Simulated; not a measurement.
# Ru4Ge4Nd2, a composed functional +U: a self-consistent calculation at fixed positions

Program: an electronic-structure code (development build), plane waves with its own PAW datasets. The cell matches entry 1540157 of the Crystallography Open Database, at 1.033 times its volume per atom.

## Input

Lengths are in Å, energies in eV and positions fractional. Keys for the starting density, mixing and convergence are left out.

```yaml
crystal:
  lattice:
    - [-2.15546187, 2.15546187, 5.01256094]
    - [2.15546187, -2.15546187, 5.01256094]
    - [4.31092373, 4.31092373, -10.02512189]
  atoms:
    - { symbol: Ru, position: [0.75, 0.25, 0.25], spin: 2.0 }
    - { symbol: Ru, position: [0.75, 0.25, 0.75], spin: 2.0 }
    - { symbol: Ru, position: [0.25, 0.75, 0.25], spin: 2.0 }
    - { symbol: Ru, position: [0.25, 0.75, 0.75], spin: 2.0 }
    - { symbol: Ge, position: [0.38, 0.38, 0.0] }
    - { symbol: Ge, position: [0.38, 0.38, 0.5] }
    - { symbol: Ge, position: [0.62, 0.62, 0.0] }
    - { symbol: Ge, position: [0.62, 0.62, 0.5] }
    - { symbol: Nd, position: [0.0, 0.0, 0.0], spin: 3.0 }
    - { symbol: Nd, position: [0.0, 0.0, 0.5], spin: 3.0 }
kpoints:
  mp_grid: { grid: [5, 5, 3], shift: [0.0, 0.0, 0.0] }
magnetization:
  spin_polarized: true
scf:
  occupations: { method: fermi_dirac }
hamiltonian:
  pseudopotentials: { kind: paw }
  xc:
    exchange: { pbe: { weight: 1.0, kappa: 0.804, mu: 0.1419 } }
    correlation: { lda: 1.0 }
  hubbard:
    projectors: all-electron-ortho-atomic
    sites: [{ species: Nd, l: f, u: 3.81, j: 0.96 }]
basis:
  ecutwfc: 420
```

## Result

- Free energy: -55289.2170 eV per cell, -5528.9217 eV per atom (its zero depends on the PAW datasets)
- Energy extrapolated to zero smearing: -55289.1165 eV per cell
- Valence electrons: 148
- k-points at the start of the run: 38 (the crystal's symmetry wasn't imposed)
- Spin: collinear
- Total spin moment of the cell: about 6.2 μB

Electrons near each atom are the smooth valence density's integral over a sphere (radii in Å: Ru 1.40, Ge 1.40, Nd 1.40). The spheres may overlap, only waves up to 11 Å⁻¹ are summed, and the values aren't ionic charges. The spin moments are the program's own, from other spheres that don't overlap.

| Atom | Electrons | Spin moment, μB |
|---|---|---|
| Ru 1 | 15.26 | -0.02 |
| Ru 2 | 15.26 | -0.02 |
| Ru 3 | 15.26 | -0.02 |
| Ru 4 | 15.26 | -0.02 |
| Ge 5 | 13.39 | 0.00 |
| Ge 6 | 13.39 | 0.00 |
| Ge 7 | 13.39 | 0.00 |
| Ge 8 | 13.39 | 0.00 |
| Nd 9 | 11.43 | 3.03 |
| Nd 10 | 11.43 | 3.03 |

Long-wave Fourier components of the smooth valence density, as its integral over the cell times exp(-iG·r), in electrons:

| h k l | d, Å | Re | Im |
|---|---|---|---|
| 1 1 -2 | 5.013 | -29.7 | 0.00 |
| 0 1 -2 | 3.960 | -15.0 | 0.00 |
| 1 0 -2 | 3.960 | -15.0 | 0.00 |
| 0 1 0 | 3.960 | -15.0 | 0.00 |
| 1 0 0 | 3.960 | -15.0 | 0.00 |
| 1 -1 0 | 3.048 | 13.0 | 0.00 |
| 0 0 2 | 3.048 | 13.0 | 0.00 |
| 1 2 -4 | 2.641 | 33.7 | 0.00 |
| 2 1 -4 | 2.641 | 33.7 | 0.00 |
| 1 2 -2 | 2.641 | 33.7 | 0.00 |
| 2 1 -2 | 2.641 | 33.7 | 0.00 |
| 0 2 -2 | 2.604 | 46.4 | 0.00 |
| 2 0 -2 | 2.604 | 46.4 | 0.00 |
| 1 1 -4 | 2.604 | 46.4 | 0.00 |

This state isn't known to be the ground state. An open f shell has many self-consistent states, and a run often ends in a higher one.
